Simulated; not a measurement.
# Ba2Sb2Li2, r2SCAN with spin-orbit coupling: a self-consistent calculation at fixed positions

Program: an electronic-structure code (development build), plane waves with its own PAW datasets. The cell is strained, with displaced atoms. It was generated, and needn't be a real material.

## Input

Lengths are in Å, energies in eV and positions fractional. Keys for the starting density, mixing and convergence are left out.

```yaml
crystal:
  lattice:
    - [4.895135, -0.011667, 0.038745]
    - [-2.457671, 4.409462, -0.023184]
    - [0.071302, -0.0081, 9.202974]
  atoms:
    - { symbol: Ba, position: [0.096218, 0.108494, 0.007125] }
    - { symbol: Ba, position: [0.100902, 0.072669, 0.507382] }
    - { symbol: Sb, position: [0.720786, 0.325764, 0.247192] }
    - { symbol: Sb, position: [0.309144, 0.685328, 0.74762] }
    - { symbol: Li, position: [0.410768, 0.686824, 0.266731] }
    - { symbol: Li, position: [0.63526, 0.36294, 0.762501] }
kpoints:
  mp_grid: { grid: [4, 4, 2], shift: [0.5, 0.5, 0.0] }
magnetization:
  noncollinear: true
  spin_orbit: true
scf:
  occupations: { method: gaussian, width: 0.0238 }
hamiltonian:
  pseudopotentials: { kind: paw_fr }
  xc: r2scan
basis:
  ecutwfc: 500
```

## Result

- Free energy: -25295.3721 eV per cell, -4215.8954 eV per atom (its zero depends on the PAW datasets)
- Energy extrapolated to zero smearing: -25295.3721 eV per cell
- Valence electrons: 56
- k-points at the start of the run: 16
- Spin: spinor wavefunctions, with every site's spin moment under 0.01 μB

Electrons near each atom are the smooth valence density's integral over a sphere (radii in Å: Ba 1.40, Sb 1.40, Li 1.40). The spheres may overlap, only waves up to 11 Å⁻¹ are summed, and the values aren't ionic charges.

| Atom | Electrons |
|---|---|
| Ba 1 | 7.35 |
| Ba 2 | 7.34 |
| Sb 3 | 13.21 |
| Sb 4 | 13.20 |
| Li 5 | 2.57 |
| Li 6 | 2.59 |

Long-wave Fourier components of the smooth valence density, as the integral over the cell of the density times exp(-iG·r), in electrons:

| h k l | d, Å | Re | Im |
|---|---|---|---|
| 0 0 1 | 9.202 | -0.03 | 0.02 |
| 0 0 2 | 4.601 | -16.4 | -1.04 |
| 0 1 0 | 4.404 | -2.67 | -5.42 |
| 1 -1 0 | 4.287 | -6.91 | 0.47 |
| 1 0 0 | 4.270 | -0.48 | -5.38 |
| 0 1 -1 | 3.975 | 15.8 | -1.78 |
| 0 1 1 | 3.970 | -17.1 | -1.46 |
| 1 -1 1 | 3.908 | -10.1 | 1.57 |
| 1 0 1 | 3.892 | 18.3 | -0.87 |
| 1 -1 -1 | 3.864 | 10.1 | -0.25 |
| 1 0 -1 | 3.854 | -17.8 | 2.24 |
| 0 1 -2 | 3.184 | 16.8 | -3.91 |
| 0 1 2 | 3.179 | 15.7 | -5.22 |
| 1 -1 2 | 3.159 | 21.7 | -1.47 |

This state isn't known to be the ground state.
